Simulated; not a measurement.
# Si4Ir4Ho4, r2SCAN: a self-consistent calculation at fixed positions

Program: an electronic-structure code (development build), plane waves with its own PAW datasets. The cell matches entry 1526725 of the Crystallography Open Database, at 1.011 times its volume per atom.

## Input

Lengths are in Å, energies in eV and positions fractional. Keys for the starting density, mixing and convergence are left out.

```yaml
crystal:
  lattice:
    - [6.795982, 0.0, 0.0]
    - [0.0, 4.190637, 0.0]
    - [0.0, 0.0, 7.471435]
  atoms:
    - { symbol: Si, position: [0.2804, 0.25, 0.3985] }
    - { symbol: Si, position: [0.2196, 0.75, 0.8985] }
    - { symbol: Si, position: [0.7804, 0.25, 0.1015] }
    - { symbol: Si, position: [0.7196, 0.75, 0.6015] }
    - { symbol: Ir, position: [0.1567, 0.25, 0.0656] }
    - { symbol: Ir, position: [0.3433, 0.75, 0.5656] }
    - { symbol: Ir, position: [0.6567, 0.25, 0.4344] }
    - { symbol: Ir, position: [0.8433, 0.75, 0.9344] }
    - { symbol: Ho, position: [0.0046, 0.25, 0.685] }
    - { symbol: Ho, position: [0.4954, 0.75, 0.185] }
    - { symbol: Ho, position: [0.5046, 0.25, 0.815] }
    - { symbol: Ho, position: [0.9954, 0.75, 0.315] }
kpoints:
  mp_grid: { grid: [3, 4, 3], shift: [0.0, 0.0, 0.5] }
magnetization:
  spin_polarized: false
scf:
  occupations: { method: fermi_dirac }
  lower_state_search: standard
hamiltonian:
  pseudopotentials: { kind: paw }
  xc: r2scan
basis:
  ecutwfc: 500
```

## Result

- Free energy: -95675.0406 eV per cell, -7972.9200 eV per atom (its zero depends on the PAW datasets)
- Energy extrapolated to zero smearing: -95674.3124 eV per cell
- Valence electrons: 168
- k-points at the start of the run: 12
- Spin: not polarised

Electrons near each atom are the smooth valence density's integral over a sphere (radii in Å: Si 1.40, Ir 1.40, Ho 1.40). The spheres may overlap, only waves up to 11 Å⁻¹ are summed, and the values aren't ionic charges.

| Atom | Electrons |
|---|---|
| Si 1 | 3.68 |
| Si 2 | 3.68 |
| Si 3 | 3.68 |
| Si 4 | 3.68 |
| Ir 5 | 16.13 |
| Ir 6 | 16.13 |
| Ir 7 | 16.13 |
| Ir 8 | 16.13 |
| Ho 9 | 19.02 |
| Ho 10 | 19.02 |
| Ho 11 | 19.02 |
| Ho 12 | 19.02 |

Long-wave Fourier components of the smooth valence density, as its integral over the cell times exp(-iG·r), in electrons:

| h k l | d, Å | Re | Im |
|---|---|---|---|
| 1 0 1 | 5.027 | 2.02 | 0.00 |
| 1 0 -1 | 5.027 | 2.02 | 0.00 |
| 0 0 2 | 3.736 | -7.70 | 0.00 |
| 0 1 1 | 3.655 | 33.0 | 0.00 |
| 0 1 -1 | 3.655 | -33.0 | 0.00 |
| 2 0 0 | 3.398 | 35.5 | 0.00 |
| 1 0 2 | 3.274 | -22.7 | 0.00 |
| 1 0 -2 | 3.274 | 22.7 | 0.00 |
| 1 1 1 | 3.219 | -27.9 | 0.00 |
| 1 1 -1 | 3.219 | -27.9 | 0.00 |
| 1 -1 1 | 3.219 | 27.9 | 0.00 |
| 1 -1 -1 | 3.219 | 27.9 | 0.00 |
| 2 0 1 | 3.093 | -11.2 | 0.00 |
| 2 0 -1 | 3.093 | 11.2 | 0.00 |

This state isn't known to be the ground state.
